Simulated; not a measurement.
# C4O8, a composed functional: a self-consistent calculation at fixed positions

Program: an electronic-structure code (development build), plane waves with its own PAW datasets. The cell is a slab in vacuum. It was generated, and needn't be a real material.

## Input

Lengths are in Å, energies in eV and positions fractional. Keys for the starting density, mixing and convergence are left out.

```yaml
crystal:
  lattice:
    - [5.722343, 0.0, 0.0]
    - [-0.232772, -5.610268, 0.0]
    - [0.0, 0.0, 14.855129]
  atoms:
    - { symbol: C, position: [0.010441, 0.027749, 0.273085] }
    - { symbol: C, position: [0.514603, 0.524141, 0.267798] }
    - { symbol: C, position: [0.504805, 0.013902, 0.093143] }
    - { symbol: C, position: [0.995484, 0.503011, 0.089582] }
    - { symbol: O, position: [0.129025, 0.138327, 0.312583] }
    - { symbol: O, position: [0.392137, 0.639506, 0.231023] }
    - { symbol: O, position: [0.621967, 0.885091, 0.04719] }
    - { symbol: O, position: [0.887596, 0.396431, 0.137769] }
    - { symbol: O, position: [0.887109, 0.901745, 0.231594] }
    - { symbol: O, position: [0.628757, 0.407054, 0.313268] }
    - { symbol: O, position: [0.376551, 0.133164, 0.134795] }
    - { symbol: O, position: [0.130274, 0.621909, 0.048696] }
kpoints:
  mp_grid: { grid: [3, 3, 1], shift: [0.5, 0.0, 0.0] }
magnetization:
  spin_polarized: false
scf:
  occupations: { method: fermi_dirac, width: 0.073 }
  lower_state_search: "off"
hamiltonian:
  pseudopotentials: { kind: paw }
  xc:
    exchange: { pbe: { weight: 1.0, kappa: 1.019, mu: 0.1623 } }
    correlation: pbe
basis:
  ecutwfc: 420
```

## Result

- Free energy: -5495.3124 eV per cell, -457.9427 eV per atom (its zero depends on the PAW datasets)
- Energy extrapolated to zero smearing: -5495.3124 eV per cell
- Valence electrons: 64
- k-points at the start of the run: 5
- Spin: not polarised

Electrons near each atom are the smooth valence density's integral over a sphere (radii in Å: C 1.06, O 0.95). The spheres may overlap, only waves up to 11 Å⁻¹ are summed, and the values aren't ionic charges.

| Atom | Electrons |
|---|---|
| C 1 | 6.56 |
| C 2 | 6.28 |
| C 3 | 5.61 |
| C 4 | 6.31 |
| O 5 | 6.19 |
| O 6 | 6.10 |
| O 7 | 5.88 |
| O 8 | 6.13 |
| O 9 | 6.04 |
| O 10 | 6.00 |
| O 11 | 5.94 |
| O 12 | 5.99 |

Long-wave Fourier components of the smooth valence density, as its integral over the cell times exp(-iG·r), in electrons:

| h k l | d, Å | Re | Im |
|---|---|---|---|
| 0 0 1 | 14.855 | 21.4 | -47.0 |
| 0 0 2 | 7.428 | -15.2 | -16.9 |
| 1 0 0 | 5.717 | -0.05 | -0.09 |
| 0 1 0 | 5.610 | -0.64 | -0.02 |
| 1 0 1 | 5.336 | -0.06 | -0.37 |
| 1 0 -1 | 5.336 | -0.21 | -0.26 |
| 0 1 1 | 5.248 | -2.72 | 6.39 |
| 0 1 -1 | 5.248 | 3.05 | 5.34 |
| 0 0 3 | 4.952 | 5.21 | -0.46 |
| 1 0 2 | 4.531 | -0.48 | -0.35 |
| 1 0 -2 | 4.531 | 0.18 | -0.44 |
| 0 1 2 | 4.477 | 3.62 | 4.65 |
| 0 1 -2 | 4.477 | -3.44 | 5.06 |
| 1 -1 0 | 4.090 | 0.77 | 0.99 |

This state isn't known to be the ground state.
